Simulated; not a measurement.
# PtK2Br6, a composed functional: a self-consistent calculation at fixed positions

Program: an electronic-structure code (development build), plane waves with its own PAW datasets. The cell is a slab in vacuum. It was generated, and needn't be a real material.

## Input

Lengths are in Å, energies in eV and positions fractional. Keys for the starting density, mixing and convergence are left out.

```yaml
crystal:
  lattice:
    - [7.232177, 0.0, 0.0]
    - [-3.673799, 6.198911, 0.0]
    - [0.0, 0.0, 21.49560184]
  atoms:
    - { symbol: Pt, position: [0.263893, 0.714453, 0.60457027] }
    - { symbol: K, position: [0.286057, 0.697912, 0.39750274] }
    - { symbol: K, position: [0.925573, 0.043916, 0.5363571] }
    - { symbol: Br, position: [0.281816, 0.20705, 0.39542973] }
    - { symbol: Br, position: [0.422613, 0.036998, 0.54425723] }
    - { symbol: Br, position: [0.938361, 0.561107, 0.53992722] }
    - { symbol: Br, position: [0.811902, 0.745069, 0.39936651] }
    - { symbol: Br, position: [0.790417, 0.179002, 0.39996639] }
    - { symbol: Br, position: [0.410533, 0.54039, 0.54006456] }
kpoints:
  mp_grid: { grid: [3, 3, 1], shift: [0.5, 0.0, 0.0] }
magnetization:
  spin_polarized: false
scf:
  occupations: { method: fermi_dirac }
  lower_state_search: "off"
hamiltonian:
  pseudopotentials: { kind: paw }
  xc: { exchange: r2scan, correlation: pbe }
efield:
  axis: 3
  dipole_correction: true
basis:
  ecutwfc: 500
```

## Result

- Free energy: -32378.7988 eV per cell, -3597.6443 eV per atom (its zero depends on the PAW datasets)
- Energy extrapolated to zero smearing: -32378.6290 eV per cell
- Valence electrons: 78
- k-points at the start of the run: 5
- Spin: not polarised

Electrons near each atom are the smooth valence density's integral over a sphere (radii in Å: Pt 1.40, K 1.40, Br 1.40). The spheres may overlap, only waves up to 11 Å⁻¹ are summed, and the values aren't ionic charges.

| Atom | Electrons |
|---|---|
| Pt 1 | 16.86 |
| K 2 | 7.78 |
| K 3 | 7.79 |
| Br 4 | 5.92 |
| Br 5 | 6.12 |
| Br 6 | 6.08 |
| Br 7 | 5.91 |
| Br 8 | 5.93 |
| Br 9 | 6.10 |

Long-wave Fourier components of the smooth valence density, as its integral over the cell times exp(-iG·r), in electrons:

| h k l | d, Å | Re | Im |
|---|---|---|---|
| 0 0 1 | 21.496 | -66.4 | 0.42 |
| 0 0 2 | 10.748 | 37.1 | -3.04 |
| 0 0 3 | 7.165 | -3.69 | 8.24 |
| 1 -1 0 | 6.272 | -14.3 | 8.83 |
| 1 0 0 | 6.222 | 1.44 | -17.8 |
| 0 1 0 | 6.199 | -0.17 | 17.5 |
| 1 -1 1 | 6.021 | 9.57 | -16.3 |
| 1 -1 -1 | 6.021 | 12.5 | 1.62 |
| 1 0 1 | 5.976 | 6.71 | 12.8 |
| 1 0 -1 | 5.976 | -9.96 | 15.0 |
| 0 1 1 | 5.956 | -8.45 | -16.4 |
| 0 1 -1 | 5.956 | 8.00 | -11.3 |
| 1 -1 2 | 5.417 | -0.58 | 17.1 |
| 1 -1 -2 | 5.417 | -5.16 | -9.91 |

This state isn't known to be the ground state.
